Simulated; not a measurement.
# Zr2Br2, PBE: a self-consistent calculation at fixed positions

Program: an electronic-structure code (development build), plane waves with its own PAW datasets. The cell is a known structure type with other elements put in, at an estimated volume, with no exact symmetry. It was generated, and needn't be a real material.

## Input

Lengths are in Å, energies in eV and positions fractional. Keys for the starting density, mixing and convergence are left out.

```yaml
crystal:
  lattice:
    - [3.53875963, 0.10591466, 0.11547207]
    - [-1.6776547, 2.86007619, -0.1083159]
    - [-1.43037031, 0.76205128, 9.78343334]
  atoms:
    - { symbol: Zr, position: [0.103338, 0.721244, 0.618963] }
    - { symbol: Zr, position: [0.766991, 0.189192, 0.347986] }
    - { symbol: Br, position: [0.44405, 0.741597, 0.166711] }
    - { symbol: Br, position: [0.692586, 0.423289, 0.84557] }
kpoints:
  mp_grid: { grid: [6, 6, 2], shift: [0.0, 0.0, 0.0] }
magnetization:
  spin_polarized: false
scf:
  occupations: { method: fermi_dirac }
  lower_state_search: "off"
hamiltonian:
  pseudopotentials: { kind: paw }
  xc: pbe
basis:
  ecutwfc: 420
```

## Result

- Free energy: -13936.1070 eV per cell, -3484.0268 eV per atom (its zero depends on the PAW datasets)
- Energy extrapolated to zero smearing: -13936.0742 eV per cell
- Valence electrons: 38
- k-points at the start of the run: 40
- Spin: not polarised

Electrons near each atom are the smooth valence density's integral over a sphere (radii in Å: Zr 1.40, Br 1.40). The spheres may overlap, only waves up to 11 Å⁻¹ are summed, and the values aren't ionic charges.

| Atom | Electrons |
|---|---|
| Zr 1 | 9.85 |
| Zr 2 | 10.14 |
| Br 3 | 6.35 |
| Br 4 | 6.11 |

Long-wave Fourier components of the smooth valence density, as its integral over the cell times exp(-iG·r), in electrons:

| h k l | d, Å | Re | Im |
|---|---|---|---|
| 0 0 1 | 9.838 | -7.72 | -1.76 |
| 0 0 2 | 4.919 | -6.40 | 0.04 |
| 0 0 3 | 3.279 | 3.58 | 4.10 |
| 1 0 0 | 3.100 | 1.63 | 4.28 |
| 1 0 -1 | 3.015 | -9.81 | -3.99 |
| 1 -1 0 | 2.920 | -10.3 | -1.24 |
| 0 1 0 | 2.904 | -1.31 | 1.78 |
| 1 0 1 | 2.901 | -1.48 | 4.15 |
| 1 -1 -1 | 2.900 | -3.78 | -0.64 |
| 0 1 1 | 2.833 | -6.38 | -4.55 |
| 0 1 -1 | 2.739 | 2.71 | 3.52 |
| 1 -1 1 | 2.708 | 13.0 | 2.49 |
| 1 0 -2 | 2.705 | 12.1 | 0.04 |
| 1 -1 -2 | 2.662 | 3.39 | -1.12 |

This state isn't known to be the ground state.
